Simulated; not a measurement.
# LiSe6AgP2, a composed functional: a self-consistent calculation at fixed positions

Program: an electronic-structure code (development build), plane waves with its own PAW datasets. The cell is a known structure type with other elements put in, then strained and with its atoms displaced. It was generated, and needn't be a real material.

## Input

Lengths are in Å, energies in eV and positions fractional. Keys for the starting density, mixing and convergence are left out.

```yaml
crystal:
  lattice:
    - [6.411504, -0.035137, 0.008527]
    - [3.23629, -5.439424, 0.047678]
    - [2.034149, 0.041461, -6.667762]
  atoms:
    - { symbol: Li, position: [0.29711, 0.363523, 0.03465] }
    - { symbol: Se, position: [0.3479, 0.689118, 0.769423] }
    - { symbol: Se, position: [0.937698, 0.681683, 0.297269] }
    - { symbol: Ag, position: [0.657201, 0.643798, 0.015219] }
    - { symbol: Se, position: [0.695245, 0.095838, 0.725331] }
    - { symbol: Se, position: [0.243831, 0.004144, 0.29592] }
    - { symbol: P, position: [0.036136, 0.008956, 0.819341] }
    - { symbol: P, position: [0.950732, 0.012178, 0.106013] }
    - { symbol: Se, position: [0.486613, 0.40621, 0.270427] }
    - { symbol: Se, position: [0.154558, 0.283036, 0.751462] }
kpoints:
  mp_grid: { grid: [4, 4, 3], shift: [0.5, 0.0, 0.5] }
magnetization:
  spin_polarized: false
scf:
  occupations: { method: fermi_dirac }
  lower_state_search: "off"
hamiltonian:
  pseudopotentials: { kind: paw }
  xc: { exchange: { rpw86: 0.33, pbe: 0.67 }, correlation: pbe }
basis:
  ecutwfc: 420
```

## Result

- Free energy: -42210.2883 eV per cell, -4221.0288 eV per atom (its zero depends on the PAW datasets)
- Energy extrapolated to zero smearing: -42210.2006 eV per cell
- Valence electrons: 128
- k-points at the start of the run: 24
- Spin: not polarised

Electrons near each atom are the smooth valence density's integral over a sphere (radii in Å: Li 1.40, Se 1.40, Ag 1.40, P 1.39). The spheres may overlap, only waves up to 11 Å⁻¹ are summed, and the values aren't ionic charges.

| Atom | Electrons |
|---|---|
| Li 1 | 2.93 |
| Se 2 | 15.35 |
| Se 3 | 14.84 |
| Ag 4 | 17.92 |
| Se 5 | 14.95 |
| Se 6 | 14.72 |
| P 7 | 5.92 |
| P 8 | 4.84 |
| Se 9 | 14.79 |
| Se 10 | 15.06 |

Long-wave Fourier components of the smooth valence density, as its integral over the cell times exp(-iG·r), in electrons:

| h k l | d, Å | Re | Im |
|---|---|---|---|
| 0 0 1 | 6.670 | 13.9 | 0.07 |
| 0 1 0 | 5.421 | -4.78 | 6.62 |
| 1 1 0 | 5.374 | 5.47 | -4.54 |
| 1 0 0 | 5.304 | -8.36 | -7.78 |
| 1 1 1 | 4.804 | -0.19 | -10.9 |
| 1 0 1 | 4.802 | -5.47 | 8.80 |
| 0 1 -1 | 4.240 | -22.8 | 1.44 |
| 0 1 1 | 4.175 | 2.11 | 18.5 |
| 1 1 -1 | 3.756 | -0.21 | -17.8 |
| 1 0 -1 | 3.710 | -9.76 | 11.0 |
| 0 0 2 | 3.335 | -49.8 | 11.3 |
| 1 0 2 | 3.225 | 8.92 | 28.8 |
| 1 1 2 | 3.211 | -7.19 | -17.3 |
| 2 1 1 | 3.157 | 23.9 | 2.33 |

This state isn't known to be the ground state.
